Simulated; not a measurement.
# O6V4, r2SCAN: a self-consistent calculation at fixed positions

Program: an electronic-structure code (development build), plane waves with its own PAW datasets. The cell is strained, with displaced atoms. It was generated, and needn't be a real material.

## Input

Lengths are in Å, energies in eV and positions fractional. Keys for the starting density, mixing and convergence are left out.

```yaml
crystal:
  lattice:
    - [4.38647409, 2.57123228, -0.01899012]
    - [4.38993135, -2.57717638, 0.03223504]
    - [5.6785865, 0.04373785, -4.74745505]
  atoms:
    - { symbol: O, position: [0.19203993, 0.52858493, 0.25492174] }
    - { symbol: O, position: [0.50774463, 0.79548381, 0.25606598] }
    - { symbol: O, position: [0.77717084, 0.4849643, 0.77631486] }
    - { symbol: O, position: [0.50887317, 0.15920609, 0.76111528] }
    - { symbol: O, position: [0.18773787, 0.84099516, 0.73057656] }
    - { symbol: O, position: [0.8221602, 0.18071322, 0.25125417] }
    - { symbol: V, position: [0.79814584, 0.79171501, 0.91734828], spin: 2.0 }
    - { symbol: V, position: [0.21304505, 0.28501842, 0.54422205], spin: -2.0 }
    - { symbol: V, position: [0.23503918, 0.22406286, 0.04678755], spin: 2.0 }
    - { symbol: V, position: [0.75216029, 0.78547654, 0.46597051], spin: -2.0 }
kpoints:
  mp_grid: { grid: [5, 5, 4], shift: [0.5, 0.5, 0.0] }
magnetization:
  spin_polarized: true
scf:
  occupations: { method: cold, width: 0.0747 }
hamiltonian:
  pseudopotentials: { kind: paw }
  xc: r2scan
basis:
  ecutwfc: 500
```

## Result

- Free energy: -15079.8398 eV per cell, -1507.9840 eV per atom (its zero depends on the PAW datasets)
- Energy extrapolated to zero smearing: -15079.8405 eV per cell
- Valence electrons: 88
- k-points at the start of the run: 51
- Spin: collinear
- Total spin moment of the cell: about 0.0 μB

Electrons near each atom are the smooth valence density's integral over a sphere (radii in Å: O 0.95, V 1.40). The spheres may overlap, only waves up to 11 Å⁻¹ are summed, and the values aren't ionic charges. The spin moments are the program's own, from other spheres that don't overlap.

| Atom | Electrons | Spin moment, μB |
|---|---|---|
| O 1 | 5.78 | 0.02 |
| O 2 | 5.68 | 0.02 |
| O 3 | 5.76 | -0.02 |
| O 4 | 5.79 | -0.01 |
| O 5 | 6.20 | 0.04 |
| O 6 | 6.22 | -0.04 |
| V 7 | 14.23 | -0.82 |
| V 8 | 13.77 | -0.93 |
| V 9 | 13.93 | 0.90 |
| V 10 | 14.02 | 0.87 |

Long-wave Fourier components of the smooth valence density, as the integral over the cell of the density times exp(-iG·r), in electrons:

| h k l | d, Å | Re | Im |
|---|---|---|---|
| 0 0 1 | 4.755 | -0.97 | 2.67 |
| 1 1 1 | 4.237 | 0.45 | -2.82 |
| 1 0 1 | 4.236 | -2.71 | 0.46 |
| 0 1 1 | 4.197 | 1.87 | -0.63 |
| 0 1 0 | 3.833 | 3.07 | 0.51 |
| 1 0 0 | 3.772 | 2.72 | 0.57 |
| 1 1 2 | 3.674 | -37.9 | 1.28 |
| 1 1 0 | 2.819 | -26.2 | 2.75 |
| 1 0 2 | 2.777 | -13.9 | -2.79 |
| 0 1 2 | 2.733 | -13.8 | -1.72 |
| 1 -1 0 | 2.574 | 17.2 | 3.96 |
| 1 2 2 | 2.543 | -2.47 | -2.28 |
| 2 1 2 | 2.541 | -7.24 | 0.26 |
| 0 1 -1 | 2.441 | 2.84 | -2.87 |

This state isn't known to be the ground state.
